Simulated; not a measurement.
# Os2Si2La, a composed functional: a self-consistent calculation at fixed positions

Program: an electronic-structure code (development build), plane waves with its own PAW datasets. The cell is strained, with displaced atoms. It was generated, and needn't be a real material.

## Input

Lengths are in Å, energies in eV and positions fractional. Keys for the starting density, mixing and convergence are left out.

```yaml
crystal:
  lattice:
    - [0.000882, 4.183093, 0.000129]
    - [4.183282, 0.000882, -4.6e-05]
    - [2.092137, 2.091833, -5.009126]
  atoms:
    - { symbol: Os, position: [0.725615, 0.292328, 0.498663] }
    - { symbol: Os, position: [0.230181, 0.776509, 0.495839] }
    - { symbol: Si, position: [0.411396, 0.411908, 0.207184] }
    - { symbol: Si, position: [0.632833, 0.544769, 0.790529] }
    - { symbol: La, position: [0.070277, 0.960672, 0.97506] }
kpoints:
  mp_grid: { grid: [5, 5, 4], shift: [0.0, 0.0, 0.5] }
magnetization:
  spin_polarized: false
scf:
  occupations: { method: fermi_dirac, width: 0.0558 }
  lower_state_search: "off"
hamiltonian:
  pseudopotentials: { kind: paw }
  xc: { exchange: r2scan, correlation: pbesol }
basis:
  ecutwfc: 500
```

## Result

- Free energy: -30379.4075 eV per cell, -6075.8815 eV per atom (its zero depends on the PAW datasets)
- Energy extrapolated to zero smearing: -30379.3875 eV per cell
- Valence electrons: 51
- k-points at the start of the run: 50
- Spin: not polarised

Electrons near each atom are the smooth valence density's integral over a sphere (radii in Å: Os 1.40, Si 1.40, La 1.40). The spheres may overlap, only waves up to 11 Å⁻¹ are summed, and the values aren't ionic charges.

| Atom | Electrons |
|---|---|
| Os 1 | 15.03 |
| Os 2 | 14.91 |
| Si 3 | 4.04 |
| Si 4 | 4.22 |
| La 5 | 8.37 |

Long-wave Fourier components of the smooth valence density, as its integral over the cell times exp(-iG·r), in electrons:

| h k l | d, Å | Re | Im |
|---|---|---|---|
| 0 0 1 | 5.009 | -17.3 | 0.73 |
| 0 1 1 | 3.860 | 4.27 | 1.69 |
| 0 1 0 | 3.860 | 1.04 | 1.21 |
| 1 0 0 | 3.860 | 2.00 | -2.13 |
| 1 0 1 | 3.860 | 2.58 | -1.24 |
| 1 1 1 | 2.959 | -11.9 | 0.95 |
| 1 -1 0 | 2.957 | -11.9 | -9.44 |
| 1 0 -1 | 2.610 | 3.41 | -1.76 |
| 0 1 2 | 2.610 | 2.27 | 1.94 |
| 0 1 -1 | 2.610 | 3.81 | 0.16 |
| 1 0 2 | 2.610 | 3.49 | -0.41 |
| 1 1 0 | 2.547 | 18.4 | -1.69 |
| 1 1 2 | 2.547 | 17.9 | -0.34 |
| 1 -1 -1 | 2.547 | 16.0 | 2.92 |

This state isn't known to be the ground state.
